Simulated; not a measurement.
# Pt4Zr4Ge4, a composed functional: a self-consistent calculation at fixed positions

Program: an electronic-structure code (development build), plane waves with its own PAW datasets. The cell is a slab in vacuum. It was generated, and needn't be a real material.

## Input

Lengths are in Å, energies in eV and positions fractional. Keys for the starting density, mixing and convergence are left out.

```yaml
crystal:
  lattice:
    - [7.733388, 0.0, 0.0]
    - [-0.041754, 6.691741, 0.0]
    - [0.0, 0.0, 19.27030728]
  atoms:
    - { symbol: Pt, position: [0.064585, 0.147747, 0.45072673] }
    - { symbol: Pt, position: [0.566691, 0.358407, 0.54285771] }
    - { symbol: Pt, position: [0.444799, 0.633808, 0.45405481] }
    - { symbol: Pt, position: [0.947455, 0.837972, 0.53767317] }
    - { symbol: Zr, position: [0.6771, 0.006642, 0.44109312] }
    - { symbol: Zr, position: [0.193664, 0.473001, 0.55890688] }
    - { symbol: Zr, position: [0.831672, 0.544077, 0.44671102] }
    - { symbol: Zr, position: [0.333146, 0.95013, 0.55049405] }
    - { symbol: Ge, position: [0.384125, 0.272967, 0.44837198] }
    - { symbol: Ge, position: [0.901917, 0.233779, 0.54453918] }
    - { symbol: Ge, position: [0.108195, 0.726245, 0.44116763] }
    - { symbol: Ge, position: [0.645708, 0.749289, 0.54498484] }
kpoints:
  mp_grid: { grid: [3, 3, 1], shift: [0.0, 0.0, 0.0] }
magnetization:
  spin_polarized: false
scf:
  occupations: { method: fermi_dirac }
  lower_state_search: "off"
hamiltonian:
  pseudopotentials: { kind: paw }
  xc: { exchange: rpw86, correlation: pbe }
efield:
  axis: 3
  dipole_correction: true
  amplitude: -0.221
basis:
  ecutwfc: 420
```

## Result

- Free energy: -84600.7771 eV per cell, -7050.0648 eV per atom (its zero depends on the PAW datasets)
- Energy extrapolated to zero smearing: -84600.5547 eV per cell
- Valence electrons: 176
- k-points at the start of the run: 5
- Spin: not polarised

Electrons near each atom are the smooth valence density's integral over a sphere (radii in Å: Pt 1.40, Zr 1.40, Ge 1.40). The spheres may overlap, only waves up to 11 Å⁻¹ are summed, and the values aren't ionic charges.

| Atom | Electrons |
|---|---|
| Pt 1 | 17.01 |
| Pt 2 | 17.00 |
| Pt 3 | 17.08 |
| Pt 4 | 17.14 |
| Zr 5 | 9.91 |
| Zr 6 | 9.87 |
| Zr 7 | 10.07 |
| Zr 8 | 9.86 |
| Ge 9 | 13.24 |
| Ge 10 | 13.23 |
| Ge 11 | 13.22 |
| Ge 12 | 13.33 |

Long-wave Fourier components of the smooth valence density, as its integral over the cell times exp(-iG·r), in electrons:

| h k l | d, Å | Re | Im |
|---|---|---|---|
| 0 0 1 | 19.270 | -165 | -3.41 |
| 0 0 2 | 9.635 | 135 | 5.71 |
| 1 0 0 | 7.733 | 2.22 | 0.56 |
| 1 0 1 | 7.177 | -6.97 | -1.72 |
| 1 0 -1 | 7.177 | 2.98 | -0.27 |
| 0 1 0 | 6.692 | -5.28 | 4.21 |
| 0 0 3 | 6.423 | -93.1 | -6.15 |
| 0 1 1 | 6.321 | 5.39 | -3.90 |
| 0 1 -1 | 6.321 | 4.38 | -3.95 |
| 1 0 2 | 6.031 | 11.2 | 3.31 |
| 1 0 -2 | 6.031 | -8.45 | 0.99 |
| 0 1 2 | 5.496 | -4.52 | 2.87 |
| 0 1 -2 | 5.496 | -3.03 | 3.46 |
| 1 -1 0 | 5.076 | 23.3 | 1.22 |

This state isn't known to be the ground state.
